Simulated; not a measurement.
# Ag2S2Fe2O2, PBE: a self-consistent calculation at fixed positions

Program: an electronic-structure code (development build), plane waves with its own PAW datasets. The cell is a known structure type with other elements put in, then strained and with its atoms displaced. It was generated, and needn't be a real material.

## Input

Lengths are in Å, energies in eV and positions fractional. Keys for the starting density, mixing and convergence are left out.

```yaml
crystal:
  lattice:
    - [3.729666, -0.0283, -0.026131]
    - [-0.0283, 3.885317, 0.015616]
    - [-0.059106, 0.035324, 8.739661]
  atoms:
    - { symbol: Ag, position: [0.749916, 0.247861, 0.499884] }
    - { symbol: Ag, position: [0.258143, 0.755905, 0.494368] }
    - { symbol: S, position: [0.249776, 0.244289, 0.343071] }
    - { symbol: S, position: [0.742684, 0.753879, 0.656909] }
    - { symbol: Fe, position: [0.249665, 0.751157, 0.001474], spin: 4, spin_axis: [-0.00676, 0.00404, 0.99997] }
    - { symbol: Fe, position: [0.743204, 0.249413, 0.997624], spin: -4, spin_axis: [-0.00676, 0.00404, 0.99997] }
    - { symbol: O, position: [0.259743, 0.243777, 0.930065] }
    - { symbol: O, position: [0.759103, 0.745906, 0.074348] }
kpoints:
  mp_grid: { grid: [5, 5, 2], shift: [0.5, 0.5, 0.0] }
magnetization:
  noncollinear: true
  spin_orbit: false
scf:
  occupations: { method: fermi_dirac }
hamiltonian:
  pseudopotentials: { kind: paw }
  xc: pbe
basis:
  ecutwfc: 420
```

## Result

- Free energy: -27076.4121 eV per cell, -3384.5515 eV per atom (its zero depends on the PAW datasets)
- Energy extrapolated to zero smearing: -27076.3251 eV per cell
- Valence electrons: 94
- k-points at the start of the run: 26
- Spin: spinor wavefunctions
- Total spin moment of the cell: about (0.1, 0.0, -8.5) μB

Electrons near each atom are the smooth valence density's integral over a sphere (radii in Å: Ag 1.40, S 1.32, Fe 1.40, O 0.95). The spheres may overlap, only waves up to 11 Å⁻¹ are summed, and the values aren't ionic charges. The spin moments are the program's own, under a smooth weight round each atom that overlaps its neighbours', so an atom can show some of a neighbour's spin and they needn't add up to the total.

| Atom | Electrons | Spin moment (x, y, z), μB |
|---|---|---|
| Ag 1 | 18.62 | 0.00, 0.00, -0.03 |
| Ag 2 | 18.63 | 0.00, 0.00, -0.03 |
| S 3 | 5.59 | 0.00, 0.00, -0.05 |
| S 4 | 5.54 | 0.00, 0.00, -0.06 |
| Fe 5 | 15.73 | 0.02, -0.01, -3.52 |
| Fe 6 | 15.76 | 0.02, -0.01, -3.52 |
| O 7 | 5.71 | 0.01, 0.00, -0.89 |
| O 8 | 5.69 | 0.01, 0.00, -0.86 |

Long-wave Fourier components of the smooth valence density, as its integral over the cell times exp(-iG·r), in electrons:

| h k l | d, Å | Re | Im |
|---|---|---|---|
| 0 0 1 | 8.739 | -1.14 | -0.71 |
| 0 0 2 | 4.369 | 60.4 | 1.08 |
| 0 1 0 | 3.885 | 1.17 | 0.00 |
| 1 0 0 | 3.729 | -1.43 | 0.01 |
| 0 1 1 | 3.560 | -1.09 | 0.05 |
| 0 1 -1 | 3.539 | -0.18 | -0.13 |
| 1 0 -1 | 3.447 | 2.15 | 0.26 |
| 1 0 1 | 3.413 | -1.54 | -0.45 |
| 0 1 2 | 2.915 | 11.9 | 0.06 |
| 0 0 3 | 2.913 | 4.37 | -1.22 |
| 0 1 -2 | 2.892 | -10.3 | -0.50 |
| 1 0 -2 | 2.856 | -12.5 | 0.21 |
| 1 0 2 | 2.817 | 10.2 | -0.50 |
| 1 -1 0 | 2.710 | -31.8 | -0.90 |

This state isn't known to be the ground state.
